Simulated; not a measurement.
# O3PbTi, PBE0: a self-consistent calculation at fixed positions

Program: an electronic-structure code (development build), plane waves with its own PAW datasets. The cell is strained, with displaced atoms. It was generated, and needn't be a real material.

## Input

Lengths are in Å, energies in eV and positions fractional. Keys for the starting density, mixing and convergence are left out.

```yaml
crystal:
  lattice:
    - [3.7567622, -0.01739295, -0.02472705]
    - [-0.01739295, 3.853633, -0.05734972]
    - [-0.02618956, -0.06074173, 4.12854396]
  atoms:
    - { symbol: O, position: [0.5198485, 0.97322297, 0.60450356] }
    - { symbol: O, position: [0.00081006, 0.49642789, 0.62075579] }
    - { symbol: O, position: [0.48730802, 0.49092267, 0.12919155] }
    - { symbol: Pb, position: [0.99173976, 0.97511041, 0.99142845] }
    - { symbol: Ti, position: [0.47152046, 0.49074965, 0.52130864] }
kpoints:
  mp_grid: { grid: [3, 3, 3], shift: [0, 0, 0] }
magnetization:
  spin_polarized: false
scf:
  occupations: { method: fermi_dirac, width: 0.1054 }
hamiltonian:
  pseudopotentials: { kind: paw }
  xc: pbe0
basis:
  ecutwfc: 420
```

## Result

The hybrid ran on the mesh above. Its free energy and density were then corrected to a 5×5×4 mesh, by adding the change that a PBE run showed between the two meshes.

- Free energy: -16111.8602 eV per cell, -3222.3720 eV per atom (its zero depends on the PAW datasets)
- Valence electrons: 44
- k-points at the start of the run: 14
- Spin: not polarised

Electrons near each atom are the smooth valence density's integral over a sphere (radii in Å: O 0.95, Pb 1.40, Ti 1.40). The spheres may overlap, only waves up to 11 Å⁻¹ are summed, and the values aren't ionic charges.

| Atom | Electrons |
|---|---|
| O 1 | 5.79 |
| O 2 | 5.83 |
| O 3 | 5.87 |
| Pb 4 | 11.88 |
| Ti 5 | 12.87 |

Long-wave Fourier components of the smooth valence density, as the integral over the cell of the density times exp(-iG·r), in electrons:

| h k l | d, Å | Re | Im |
|---|---|---|---|
| 0 0 1 | 4.127 | -3.45 | 4.62 |
| 0 1 0 | 3.852 | -4.48 | 1.40 |
| 1 0 0 | 3.756 | -4.14 | -0.83 |
| 0 1 -1 | 2.859 | 11.2 | -1.45 |
| 1 0 -1 | 2.796 | 11.2 | -2.05 |
| 0 1 1 | 2.775 | 9.71 | 2.94 |
| 1 0 1 | 2.760 | 10.3 | 3.80 |
| 1 -1 0 | 2.702 | 9.09 | 1.57 |
| 1 1 0 | 2.677 | 8.55 | 3.19 |
| 1 1 -1 | 2.277 | 7.51 | 6.64 |
| 1 -1 1 | 2.273 | 6.89 | -8.31 |
| 1 -1 -1 | 2.249 | 8.22 | 4.12 |
| 1 1 1 | 2.216 | 7.71 | -5.88 |
| 0 0 2 | 2.063 | 10.0 | -10.4 |

This state isn't known to be the ground state.
